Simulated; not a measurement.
# Ir4O8, r2SCAN: a self-consistent calculation at fixed positions

Program: an electronic-structure code (development build), plane waves with its own PAW datasets. The cell is a slab in vacuum. It was generated, and needn't be a real material.

## Input

Lengths are in Å, energies in eV and positions fractional. Keys for the starting density, mixing and convergence are left out.

```yaml
crystal:
  lattice:
    - [4.595625, 0.0, 0.0]
    - [-0.014789, 4.56644, 0.0]
    - [0.0, 0.0, 22.10115022]
  atoms:
    - { symbol: Ir, position: [0.027371, 0.969506, 0.39831564] }
    - { symbol: Ir, position: [0.009424, 0.017549, 0.53421427] }
    - { symbol: Ir, position: [0.496602, 0.522585, 0.4500226] }
    - { symbol: Ir, position: [0.523042, 0.503865, 0.6107222] }
    - { symbol: O, position: [0.310343, 0.304732, 0.38459537] }
    - { symbol: O, position: [0.343105, 0.299796, 0.53402371] }
    - { symbol: O, position: [0.206984, 0.78978, 0.47122232] }
    - { symbol: O, position: [0.212816, 0.802926, 0.61540463] }
    - { symbol: O, position: [0.696222, 0.681534, 0.38740208] }
    - { symbol: O, position: [0.760747, 0.702207, 0.53272533] }
    - { symbol: O, position: [0.804326, 0.195788, 0.4599228] }
    - { symbol: O, position: [0.825896, 0.226976, 0.60554884] }
kpoints:
  mp_grid: { grid: [4, 4, 1], shift: [0.5, 0.0, 0.0] }
magnetization:
  spin_polarized: false
scf:
  occupations: { method: fermi_dirac, width: 0.0972 }
  lower_state_search: "off"
hamiltonian:
  pseudopotentials: { kind: paw }
  xc: r2scan
efield:
  axis: 3
  dipole_correction: true
  amplitude: -0.155
basis:
  ecutwfc: 500
```

## Result

- Free energy: -52324.0135 eV per cell, -4360.3345 eV per atom (its zero depends on the PAW datasets)
- Energy extrapolated to zero smearing: -52323.8643 eV per cell
- Valence electrons: 116
- k-points at the start of the run: 8
- Spin: not polarised

Electrons near each atom are the smooth valence density's integral over a sphere (radii in Å: Ir 1.40, O 0.95). The spheres may overlap, only waves up to 11 Å⁻¹ are summed, and the values aren't ionic charges.

| Atom | Electrons |
|---|---|
| Ir 1 | 16.00 |
| Ir 2 | 16.41 |
| Ir 3 | 16.53 |
| Ir 4 | 15.89 |
| O 5 | 5.61 |
| O 6 | 5.63 |
| O 7 | 5.83 |
| O 8 | 5.51 |
| O 9 | 5.72 |
| O 10 | 5.67 |
| O 11 | 5.68 |
| O 12 | 5.64 |

Long-wave Fourier components of the smooth valence density, as its integral over the cell times exp(-iG·r), in electrons:

| h k l | d, Å | Re | Im |
|---|---|---|---|
| 0 0 1 | 22.101 | -100 | -1.10 |
| 0 0 2 | 11.051 | 60.5 | 2.49 |
| 0 0 3 | 7.367 | -14.9 | -3.95 |
| 0 0 4 | 5.525 | -17.9 | 4.72 |
| 1 0 0 | 4.596 | 0.48 | -1.06 |
| 0 1 0 | 4.566 | -1.80 | 2.86 |
| 1 0 1 | 4.499 | -3.03 | -4.66 |
| 1 0 -1 | 4.499 | 0.34 | 6.11 |
| 0 1 1 | 4.472 | 2.14 | -8.35 |
| 0 1 -1 | 4.472 | -0.96 | 3.80 |
| 0 0 5 | 4.420 | 28.2 | -4.03 |
| 1 0 2 | 4.243 | 6.04 | 6.59 |
| 1 0 -2 | 4.243 | 0.60 | -6.65 |
| 0 1 2 | 4.220 | -0.68 | 8.65 |

This state isn't known to be the ground state.
